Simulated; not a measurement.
# Sc2B2Nd2, a composed functional: a self-consistent calculation at fixed positions

Program: an electronic-structure code (development build), plane waves with its own PAW datasets. The cell is a known structure type with other elements put in, at an estimated volume. It was generated, and needn't be a real material.

## Input

Lengths are in Å, energies in eV and positions fractional. Keys for the starting density, mixing and convergence are left out.

```yaml
crystal:
  lattice:
    - [0.0, 4.010176, 0.0]
    - [4.010176, 0.0, 0.0]
    - [2.005088, 2.005088, -7.332355]
  atoms:
    - { symbol: Sc, position: [0.5, 0.0, 0.0] }
    - { symbol: Sc, position: [0.0, 0.5, 0.0] }
    - { symbol: B, position: [0.12, 0.12, 0.76] }
    - { symbol: B, position: [0.88, 0.88, 0.24] }
    - { symbol: Nd, position: [0.3249, 0.3249, 0.3502] }
    - { symbol: Nd, position: [0.6751, 0.6751, 0.6498] }
kpoints:
  mp_grid: { grid: [5, 5, 3], shift: [0.5, 0.5, 0.0] }
magnetization:
  spin_polarized: false
scf:
  occupations: { method: fermi_dirac, width: 0.016 }
  lower_state_search: "off"
hamiltonian:
  pseudopotentials: { kind: paw }
  xc:
    exchange: { pbe: { weight: 1.0, kappa: 0.838, mu: 0.2715 } }
    correlation: pbesol
basis:
  ecutwfc: 420
```

## Result

- Free energy: -19417.8120 eV per cell, -3236.3020 eV per atom (its zero depends on the PAW datasets)
- Energy extrapolated to zero smearing: -19417.7939 eV per cell
- Valence electrons: 56
- k-points at the start of the run: 24
- Spin: not polarised

Electrons near each atom are the smooth valence density's integral over a sphere (radii in Å: Sc 1.40, B 1.15, Nd 1.40). The spheres may overlap, only waves up to 11 Å⁻¹ are summed, and the values aren't ionic charges.

| Atom | Electrons |
|---|---|
| Sc 1 | 9.76 |
| Sc 2 | 9.76 |
| B 3 | 2.53 |
| B 4 | 2.53 |
| Nd 5 | 11.58 |
| Nd 6 | 11.58 |

Long-wave Fourier components of the smooth valence density, as its integral over the cell times exp(-iG·r), in electrons:

| h k l | d, Å | Re | Im |
|---|---|---|---|
| 0 0 1 | 7.332 | 5.84 | 0.00 |
| 0 1 0 | 3.868 | -4.88 | 0.00 |
| 0 1 1 | 3.868 | -4.88 | 0.00 |
| 1 0 0 | 3.868 | -4.88 | 0.00 |
| 1 0 1 | 3.868 | -4.88 | 0.00 |
| 0 0 2 | 3.666 | 5.89 | 0.00 |
| 0 1 2 | 3.100 | 11.5 | 0.00 |
| 0 1 -1 | 3.100 | 11.5 | 0.00 |
| 1 0 2 | 3.100 | 11.5 | 0.00 |
| 1 0 -1 | 3.100 | 11.5 | 0.00 |
| 1 1 1 | 2.836 | 2.69 | 0.00 |
| 1 -1 0 | 2.836 | 2.69 | 0.00 |
| 1 1 0 | 2.645 | -17.6 | 0.00 |
| 1 1 2 | 2.645 | -17.6 | 0.00 |

This state isn't known to be the ground state.
